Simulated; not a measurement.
# GdRbO2, HSE06: a self-consistent calculation at fixed positions

Program: an electronic-structure code (development build), plane waves with its own PAW datasets. The cell is a known structure type with other elements put in, at an estimated volume. It was generated, and needn't be a real material.

## Input

Lengths are in Å, energies in eV and positions fractional. Keys for the starting density, mixing and convergence are left out.

```yaml
crystal:
  lattice:
    - [1.809023, 3.133319, 0.0]
    - [-1.809023, 3.133319, 0.0]
    - [0.0, -2.088879, 6.490871]
  atoms:
    - { symbol: Gd, position: [0.5, 0.5, 0.5], spin: 7.0 }
    - { symbol: Rb, position: [0.0, 0.0, 0.0] }
    - { symbol: O, position: [0.22, 0.22, 0.66] }
    - { symbol: O, position: [0.78, 0.78, 0.34] }
kpoints:
  mp_grid: { grid: [4, 4, 2], shift: [0, 0, 0] }
magnetization:
  spin_polarized: true
scf:
  occupations: { method: fermi_dirac }
hamiltonian:
  pseudopotentials: { kind: paw }
  xc: hse06
basis:
  ecutwfc: 420
```

## Result

The hybrid ran on the mesh above. Its free energy and density were then corrected to a 6×6×3 mesh, by adding the change that a PBE run showed between the two meshes.

- Free energy: -13744.6331 eV per cell, -3436.1583 eV per atom (its zero depends on the PAW datasets)
- Valence electrons: 39
- k-points at the start of the run: 14
- Spin: collinear
- Total spin moment of the cell: about 7.0 μB

Electrons near each atom are the smooth valence density's integral over a sphere (radii in Å: Gd 1.40, Rb 1.40, O 0.95). The spheres may overlap, only waves up to 11 Å⁻¹ are summed, and the values aren't ionic charges. The spin moments are the program's own, from other spheres that don't overlap.

| Atom | Electrons | Spin moment, μB |
|---|---|---|
| Gd 1 | 15.78 | 6.88 |
| Rb 2 | 7.49 | 0.00 |
| O 3 | 5.70 | -0.02 |
| O 4 | 5.70 | -0.02 |

Long-wave Fourier components of the smooth valence density, as its integral over the cell times exp(-iG·r), in electrons:

| h k l | d, Å | Re | Im |
|---|---|---|---|
| 0 0 1 | 6.491 | -14.5 | 0.00 |
| 0 0 2 | 3.245 | 11.5 | 0.00 |
| 0 1 0 | 3.094 | -4.54 | 0.00 |
| 1 0 0 | 3.094 | -4.54 | 0.00 |
| 1 1 -1 | 3.094 | -4.54 | 0.00 |
| 1 0 -1 | 2.983 | 5.91 | 0.00 |
| 1 1 0 | 2.983 | 5.91 | 0.00 |
| 0 1 -1 | 2.983 | 5.91 | 0.00 |
| 0 1 1 | 2.635 | 18.9 | 0.00 |
| 1 0 1 | 2.635 | 18.9 | 0.00 |
| 1 1 -2 | 2.635 | 18.9 | 0.00 |
| 0 1 -2 | 2.441 | 0.67 | 0.00 |
| 1 1 1 | 2.441 | 0.67 | 0.00 |
| 1 0 -2 | 2.441 | 0.67 | 0.00 |

This state isn't known to be the ground state.
